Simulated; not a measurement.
# ZrF6Cs2, PBE: a self-consistent calculation at fixed positions

Program: an electronic-structure code (development build), plane waves with its own PAW datasets. The cell matches entry 1534287 of the Crystallography Open Database, at 1.041 times its volume per atom.

## Input

Lengths are in Å, energies in eV and positions fractional. Keys for the starting density, mixing and convergence are left out.

```yaml
crystal:
  lattice:
    - [3.248185, 5.626019, 0.0]
    - [-3.248185, 5.626019, 0.0]
    - [0.0, 0.0, 5.077506]
  atoms:
    - { symbol: Zr, position: [0.0, 0.0, 0.0] }
    - { symbol: F, position: [0.16, 0.68, 0.198] }
    - { symbol: F, position: [0.16, 0.16, 0.198] }
    - { symbol: F, position: [0.68, 0.16, 0.198] }
    - { symbol: F, position: [0.84, 0.32, 0.802] }
    - { symbol: F, position: [0.32, 0.84, 0.802] }
    - { symbol: F, position: [0.84, 0.84, 0.802] }
    - { symbol: Cs, position: [0.3333, 0.3334, 0.692] }
    - { symbol: Cs, position: [0.6667, 0.6666, 0.308] }
kpoints:
  mp_grid: { grid: [3, 3, 4], shift: [0.0, 0.0, 0.0] }
magnetization:
  spin_polarized: false
scf:
  occupations: { method: fermi_dirac }
  lower_state_search: "off"
hamiltonian:
  pseudopotentials: { kind: paw }
  xc: pbe
basis:
  ecutwfc: 420
```

## Result

- Free energy: -20389.4628 eV per cell, -2265.4959 eV per atom (its zero depends on the PAW datasets)
- Energy extrapolated to zero smearing: -20389.4628 eV per cell
- Valence electrons: 72
- k-points at the start of the run: 14
- Spin: not polarised

Electrons near each atom are the smooth valence density's integral over a sphere (radii in Å: Zr 1.40, F 0.96, Cs 1.40). The spheres may overlap, only waves up to 11 Å⁻¹ are summed, and the values aren't ionic charges.

| Atom | Electrons |
|---|---|
| Zr 1 | 10.26 |
| F 2 | 6.71 |
| F 3 | 6.71 |
| F 4 | 6.71 |
| F 5 | 6.71 |
| F 6 | 6.71 |
| F 7 | 6.71 |
| Cs 8 | 6.69 |
| Cs 9 | 6.69 |

Long-wave Fourier components of the smooth valence density, as its integral over the cell times exp(-iG·r), in electrons:

| h k l | d, Å | Re | Im |
|---|---|---|---|
| 0 1 0 | 5.626 | 11.4 | 0.00 |
| 1 0 0 | 5.626 | 11.4 | 0.00 |
| 1 1 0 | 5.626 | 11.4 | 0.00 |
| 0 0 1 | 5.077 | 17.1 | 0.00 |
| 0 1 1 | 3.769 | 9.24 | 0.00 |
| 0 1 -1 | 3.769 | 13.2 | 0.00 |
| 1 0 1 | 3.769 | 9.24 | 0.00 |
| 1 0 -1 | 3.769 | 13.2 | 0.00 |
| 1 1 1 | 3.769 | 13.2 | 0.00 |
| 1 1 -1 | 3.769 | 9.24 | 0.00 |
| 1 2 0 | 3.248 | 1.89 | 0.00 |
| 1 -1 0 | 3.248 | 1.89 | 0.00 |
| 2 1 0 | 3.248 | 1.89 | 0.00 |
| 0 2 0 | 2.813 | -13.1 | 0.00 |

This state isn't known to be the ground state.
